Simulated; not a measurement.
# Tl2Al6, a composed functional: a self-consistent calculation at fixed positions

Program: an electronic-structure code (development build), plane waves with its own PAW datasets. The cell is a crystal's, with a point defect. It was generated, and needn't be a real material.

## Input

Lengths are in Å, energies in eV and positions fractional. Keys for the starting density, mixing and convergence are left out.

```yaml
crystal:
  lattice:
    - [4.188805, -0.012634, -4.181056]
    - [0.006109, 4.162979, 0.018744]
    - [4.172722, 0.024853, 4.164974]
  atoms:
    - { symbol: Tl, position: [0.984812, 0.877079, 0.009568] }
    - { symbol: Al, position: [0.562366, 0.968104, 0.50581] }
    - { symbol: Al, position: [0.317556, 0.469071, 0.683622] }
    - { symbol: Al, position: [0.820542, 0.566819, 0.274782] }
    - { symbol: Al, position: [0.985133, 0.04906, 0.484935] }
    - { symbol: Al, position: [0.496324, 0.861343, 0.959346] }
    - { symbol: Al, position: [0.233394, 0.513562, 0.237616] }
    - { symbol: Tl, position: [0.727504, 0.432544, 0.742619] }
kpoints:
  mp_grid: { grid: [2, 4, 2], shift: [0, 0, 0] }
magnetization:
  spin_polarized: false
scf:
  occupations: { method: fermi_dirac }
hamiltonian:
  pseudopotentials: { kind: paw }
  xc:
    exchange: pbe
    correlation: pbe
    exx: { coeff: 0.265, omega: 0.122 }
basis:
  ecutwfc: 420
```

## Result

The hybrid ran on the mesh above. Its free energy and density were then corrected to a 3×4×3 mesh, by adding the change that a PBE run showed between the two meshes.

- Free energy: -26116.4590 eV per cell, -3264.5574 eV per atom (its zero depends on the PAW datasets)
- Valence electrons: 44
- k-points at the start of the run: 12
- Spin: not polarised

Electrons near each atom are the smooth valence density's integral over a sphere (radii in Å: Tl 1.40, Al 1.40). The spheres may overlap, only waves up to 11 Å⁻¹ are summed, and the values aren't ionic charges.

| Atom | Electrons |
|---|---|
| Tl 1 | 11.70 |
| Al 2 | 2.26 |
| Al 3 | 2.21 |
| Al 4 | 2.58 |
| Al 5 | 2.22 |
| Al 6 | 2.16 |
| Al 7 | 2.18 |
| Tl 8 | 11.75 |

Long-wave Fourier components of the smooth valence density, as its integral over the cell times exp(-iG·r), in electrons:

| h k l | d, Å | Re | Im |
|---|---|---|---|
| 1 0 0 | 5.918 | 7.65 | 10.6 |
| 0 0 1 | 5.896 | 7.23 | 8.36 |
| 1 0 1 | 4.181 | -0.08 | -3.57 |
| 1 0 -1 | 4.173 | 15.9 | 3.52 |
| 0 1 0 | 4.163 | -2.19 | 3.88 |
| 0 1 1 | 3.414 | 9.19 | -0.28 |
| 1 -1 0 | 3.412 | 3.75 | -10.4 |
| 1 1 0 | 3.398 | 8.30 | -0.23 |
| 0 1 -1 | 3.387 | 1.32 | 12.8 |
| 1 -1 -1 | 2.961 | -0.89 | -2.13 |
| 2 0 0 | 2.959 | 0.41 | -0.12 |
| 1 1 1 | 2.954 | 10.0 | 8.73 |
| 0 0 2 | 2.948 | 0.11 | -1.39 |
| 1 -1 1 | 2.946 | 10.8 | -6.13 |

This state isn't known to be the ground state.
